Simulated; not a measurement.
# SmNi2Sn2, PBE +U: a self-consistent calculation at fixed positions

Program: an electronic-structure code (development build), plane waves with its own PAW datasets. The cell is strained, with displaced atoms. It was generated, and needn't be a real material.

## Input

Lengths are in Å, energies in eV and positions fractional. Keys for the starting density, mixing and convergence are left out.

```yaml
crystal:
  lattice:
    - [0.003314, 4.247403, -0.027142]
    - [4.247937, 0.003314, 0.007505]
    - [2.117003, 2.156543, -4.85734]
  atoms:
    - { symbol: Sm, position: [0.002162, 0.98987, 0.999121] }
    - { symbol: Ni, position: [0.730344, 0.245198, 0.505251] }
    - { symbol: Ni, position: [0.243551, 0.749413, 0.508056] }
    - { symbol: Sn, position: [0.367502, 0.363606, 0.247414] }
    - { symbol: Sn, position: [0.634158, 0.633661, 0.748973] }
kpoints:
  mp_grid: { grid: [5, 5, 4], shift: [0.5, 0.5, 0.5] }
magnetization:
  spin_polarized: true
scf:
  occupations: { method: fermi_dirac, width: 0.051 }
hamiltonian:
  pseudopotentials: { kind: paw }
  xc: pbe
  hubbard:
    projectors: all-electron-ortho-atomic
    sites:
      - { species: Ni, l: d, u: 2.71, j: 0.94 }
      - { species: Sm, l: f, u: 4.48, j: 0.41 }
basis:
  ecutwfc: 420
```

## Result

- Free energy: -31970.7387 eV per cell, -6394.1477 eV per atom (its zero depends on the PAW datasets)
- Energy extrapolated to zero smearing: -31970.7171 eV per cell
- Valence electrons: 80
- k-points at the start of the run: 50
- Spin: collinear
- Total spin moment of the cell: about 5.7 μB

Electrons near each atom are the smooth valence density's integral over a sphere (radii in Å: Sm 1.40, Ni 1.38, Sn 1.40). The spheres may overlap, only waves up to 11 Å⁻¹ are summed, and the values aren't ionic charges. The spin moments are the program's own, from other spheres that don't overlap.

| Atom | Electrons | Spin moment, μB |
|---|---|---|
| Sm 1 | 13.77 | 5.45 |
| Ni 2 | 17.99 | 0.02 |
| Ni 3 | 18.00 | 0.02 |
| Sn 4 | 12.83 | 0.00 |
| Sn 5 | 12.87 | 0.00 |

Long-wave Fourier components of the smooth valence density, as its integral over the cell times exp(-iG·r), in electrons:

| h k l | d, Å | Re | Im |
|---|---|---|---|
| 0 0 1 | 4.847 | -19.8 | 1.42 |
| 1 0 1 | 3.909 | -2.49 | -0.12 |
| 0 1 0 | 3.896 | -1.95 | 0.58 |
| 0 1 1 | 3.886 | -4.86 | 0.47 |
| 1 0 0 | 3.872 | -3.74 | -0.18 |
| 1 1 1 | 3.006 | -2.42 | -0.85 |
| 1 -1 0 | 3.001 | -2.36 | -2.69 |
| 1 0 2 | 2.588 | 15.3 | 0.14 |
| 0 1 -1 | 2.576 | 17.8 | 0.39 |
| 0 1 2 | 2.567 | 17.3 | 0.79 |
| 1 -1 1 | 2.565 | 32.3 | 0.07 |
| 1 1 2 | 2.562 | 34.1 | 0.88 |
| 1 0 -1 | 2.556 | 18.4 | -0.21 |
| 1 1 0 | 2.547 | 30.5 | 2.83 |

This state isn't known to be the ground state. An open f shell has many self-consistent states, and a run often ends in a higher one.
